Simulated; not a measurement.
# Si3Ho3Mn3, r2SCAN: a self-consistent calculation at fixed positions

Program: an electronic-structure code (development build), plane waves with its own PAW datasets. The cell is a known structure type with other elements put in, at an estimated volume. It was generated, and needn't be a real material.

## Input

Lengths are in Å, energies in eV and positions fractional. Keys for the starting density, mixing and convergence are left out.

```yaml
crystal:
  lattice:
    - [3.467812, 6.006426, 0.0]
    - [-3.467812, 6.006426, 0.0]
    - [0.0, 0.0, 4.225331]
  atoms:
    - { symbol: Si, position: [0.2513, 0.7487, 0.0] }
    - { symbol: Si, position: [0.7487, 0.0, 0.0] }
    - { symbol: Si, position: [0.0, 0.2513, 0.0] }
    - { symbol: Ho, position: [0.5764, 0.4236, 0.5] }
    - { symbol: Ho, position: [0.4236, 0.0, 0.5] }
    - { symbol: Ho, position: [0.0, 0.5764, 0.5] }
    - { symbol: Mn, position: [0.0, 0.0, 0.5] }
    - { symbol: Mn, position: [0.3333, 0.3334, 0.0] }
    - { symbol: Mn, position: [0.6667, 0.6666, 0.0] }
kpoints:
  mp_grid: { grid: [3, 3, 4], shift: [0.0, 0.0, 0.0] }
magnetization:
  spin_polarized: false
scf:
  occupations: { method: fermi_dirac }
  lower_state_search: standard
hamiltonian:
  pseudopotentials: { kind: paw }
  xc: r2scan
basis:
  ecutwfc: 500
```

## Result

- Free energy: -47610.9975 eV per cell, -5290.1108 eV per atom (its zero depends on the PAW datasets)
- Energy extrapolated to zero smearing: -47610.3376 eV per cell
- Valence electrons: 120
- k-points at the start of the run: 19 (the crystal's symmetry wasn't imposed)
- Spin: not polarised

Electrons near each atom are the smooth valence density's integral over a sphere (radii in Å: Si 1.40, Ho 1.40, Mn 1.40). The spheres may overlap, only waves up to 11 Å⁻¹ are summed, and the values aren't ionic charges.

| Atom | Electrons |
|---|---|
| Si 1 | 3.18 |
| Si 2 | 3.18 |
| Si 3 | 3.18 |
| Ho 4 | 18.93 |
| Ho 5 | 18.93 |
| Ho 6 | 18.93 |
| Mn 7 | 14.36 |
| Mn 8 | 14.45 |
| Mn 9 | 14.45 |

Long-wave Fourier components of the smooth valence density, as the integral over the cell of the density times exp(-iG·r), in electrons:

| h k l | d, Å | Re | Im |
|---|---|---|---|
| 0 1 0 | 6.006 | -11.4 | 0.00 |
| 1 0 0 | 6.006 | -11.3 | 0.00 |
| 1 1 0 | 6.006 | -11.3 | 0.00 |
| 0 0 1 | 4.225 | -30.4 | 0.00 |
| 1 -1 0 | 3.468 | 14.6 | -22.7 |
| 1 2 0 | 3.468 | 14.6 | -22.7 |
| 2 1 0 | 3.468 | 14.6 | 22.7 |
| 0 1 1 | 3.456 | -9.72 | 0.00 |
| 0 1 -1 | 3.456 | -9.72 | 0.00 |
| 1 0 1 | 3.456 | -9.71 | 0.00 |
| 1 0 -1 | 3.456 | -9.72 | 0.00 |
| 1 1 1 | 3.456 | -9.72 | 0.00 |
| 1 1 -1 | 3.456 | -9.71 | 0.00 |
| 0 2 0 | 3.003 | 27.9 | 0.00 |

This state isn't known to be the ground state. Spin polarisation was switched off, and a magnetic state may lie much lower.
